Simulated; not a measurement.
# Pt2Nb6, PBE: a self-consistent calculation at fixed positions

Program: an electronic-structure code (development build), plane waves with its own PAW datasets. The cell is a slab in vacuum. It was generated, and needn't be a real material.

## Input

Lengths are in Å, energies in eV and positions fractional. Keys for the starting density, mixing and convergence are left out.

```yaml
crystal:
  lattice:
    - [5.255874, 0.0, 0.0]
    - [0.062594, 5.30118, 0.0]
    - [0.0, 0.0, 15.913273]
  atoms:
    - { symbol: Pt, position: [0.998365, 0.019732, 0.206103] }
    - { symbol: Pt, position: [0.499799, 0.51274, 0.042137] }
    - { symbol: Nb, position: [0.497721, 0.262037, 0.211417] }
    - { symbol: Nb, position: [0.997271, 0.498699, 0.123877] }
    - { symbol: Nb, position: [0.487994, 0.757606, 0.207971] }
    - { symbol: Nb, position: [0.989127, 0.507058, 0.290296] }
    - { symbol: Nb, position: [0.754212, 0.992846, 0.037838] }
    - { symbol: Nb, position: [0.249993, 0.000737, 0.039559] }
kpoints:
  mp_grid: { grid: [4, 4, 1], shift: [0.0, 0.0, 0.0] }
magnetization:
  spin_polarized: false
scf:
  occupations: { method: fermi_dirac }
  lower_state_search: "off"
hamiltonian:
  pseudopotentials: { kind: paw }
  xc: pbe
basis:
  ecutwfc: 420
```

## Result

- Free energy: -52353.4273 eV per cell, -6544.1784 eV per atom (its zero depends on the PAW datasets)
- Energy extrapolated to zero smearing: -52353.1966 eV per cell
- Valence electrons: 114
- k-points at the start of the run: 10
- Spin: not polarised

Electrons near each atom are the smooth valence density's integral over a sphere (radii in Å: Pt 1.40, Nb 1.40). The spheres may overlap, only waves up to 11 Å⁻¹ are summed, and the values aren't ionic charges.

| Atom | Electrons |
|---|---|
| Pt 1 | 16.92 |
| Pt 2 | 16.85 |
| Nb 3 | 11.26 |
| Nb 4 | 11.16 |
| Nb 5 | 11.25 |
| Nb 6 | 11.13 |
| Nb 7 | 11.26 |
| Nb 8 | 11.27 |

Long-wave Fourier components of the smooth valence density, as the integral over the cell of the density times exp(-iG·r), in electrons:

| h k l | d, Å | Re | Im |
|---|---|---|---|
| 0 0 1 | 15.913 | 58.6 | -73.3 |
| 0 0 2 | 7.957 | -9.73 | -45.6 |
| 0 0 3 | 5.304 | 0.33 | 0.70 |
| 0 1 0 | 5.301 | -0.50 | 0.15 |
| 1 0 0 | 5.255 | 0.20 | 0.07 |
| 0 1 1 | 5.029 | 3.12 | 2.80 |
| 0 1 -1 | 5.029 | 5.18 | -0.59 |
| 1 0 1 | 4.990 | -10.3 | -8.01 |
| 1 0 -1 | 4.990 | -10.3 | 7.54 |
| 0 1 2 | 4.412 | 0.62 | -1.50 |
| 0 1 -2 | 4.412 | 0.77 | 6.74 |
| 1 0 2 | 4.385 | -16.4 | 3.84 |
| 1 0 -2 | 4.385 | -15.0 | -3.60 |
| 0 0 4 | 3.978 | 27.7 | -7.04 |

This state isn't known to be the ground state.
